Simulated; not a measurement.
# Ag6TeS2, a composed functional: a self-consistent calculation at fixed positions

Program: an electronic-structure code (development build), plane waves with its own PAW datasets. The cell is a known structure type with other elements put in, then strained and with its atoms displaced. It was generated, and needn't be a real material.

## Input

Lengths are in Å, energies in eV and positions fractional. Keys for the starting density, mixing and convergence are left out.

```yaml
crystal:
  lattice:
    - [4.012846, 0.04012, 0.032256]
    - [0.04012, 4.234296, 0.007035]
    - [0.084527, 0.018434, 11.338118]
  atoms:
    - { symbol: Ag, position: [0.495113, 0.508713, 0.502765] }
    - { symbol: Te, position: [0.50006, 0.497671, 0.015374] }
    - { symbol: Ag, position: [0.000801, 0.997226, 0.000247] }
    - { symbol: Ag, position: [0.018186, 0.508231, 0.200255] }
    - { symbol: Ag, position: [0.49396, 0.003831, 0.190824] }
    - { symbol: Ag, position: [0.025642, 0.470902, 0.800593] }
    - { symbol: Ag, position: [0.469466, 0.013731, 0.796743] }
    - { symbol: S, position: [0.992782, 0.978349, 0.329908] }
    - { symbol: S, position: [0.983745, 0.988454, 0.671861] }
kpoints:
  mp_grid: { grid: [5, 4, 2], shift: [0.0, 0.5, 0.0] }
magnetization:
  spin_polarized: false
scf:
  occupations: { method: fermi_dirac }
  lower_state_search: "off"
hamiltonian:
  pseudopotentials: { kind: paw }
  xc:
    exchange: { pbe: { weight: 1.0, kappa: 0.828, mu: 0.126 } }
    correlation: pbesol
basis:
  ecutwfc: 420
```

## Result

- Free energy: -53820.5008 eV per cell, -5980.0556 eV per atom (its zero depends on the PAW datasets)
- Energy extrapolated to zero smearing: -53820.4787 eV per cell
- Valence electrons: 142
- k-points at the start of the run: 20
- Spin: not polarised

Electrons near each atom are the smooth valence density's integral over a sphere (radii in Å: Ag 1.40, Te 1.40, S 1.32). The spheres may overlap, only waves up to 11 Å⁻¹ are summed, and the values aren't ionic charges.

| Atom | Electrons |
|---|---|
| Ag 1 | 17.66 |
| Te 2 | 14.13 |
| Ag 3 | 18.06 |
| Ag 4 | 18.13 |
| Ag 5 | 18.15 |
| Ag 6 | 18.08 |
| Ag 7 | 18.16 |
| S 8 | 5.22 |
| S 9 | 5.27 |

Long-wave Fourier components of the smooth valence density, as its integral over the cell times exp(-iG·r), in electrons:

| h k l | d, Å | Re | Im |
|---|---|---|---|
| 0 0 1 | 11.337 | 33.2 | -0.72 |
| 0 0 2 | 5.668 | -11.9 | -5.04 |
| 0 1 0 | 4.234 | -3.64 | -1.92 |
| 1 0 0 | 4.012 | -3.91 | -7.49 |
| 0 1 1 | 3.970 | 19.5 | -0.79 |
| 0 1 -1 | 3.962 | 10.8 | -3.63 |
| 1 0 1 | 3.801 | 16.6 | -1.57 |
| 0 0 3 | 3.779 | -29.9 | -5.29 |
| 1 0 -1 | 3.764 | 11.4 | -2.68 |
| 0 1 2 | 3.397 | -10.8 | 3.88 |
| 0 1 -2 | 3.387 | -15.1 | 2.40 |
| 1 0 2 | 3.299 | -12.2 | 9.03 |
| 1 0 -2 | 3.251 | -15.2 | 0.53 |
| 1 1 0 | 2.941 | -10.5 | 1.17 |

This state isn't known to be the ground state.
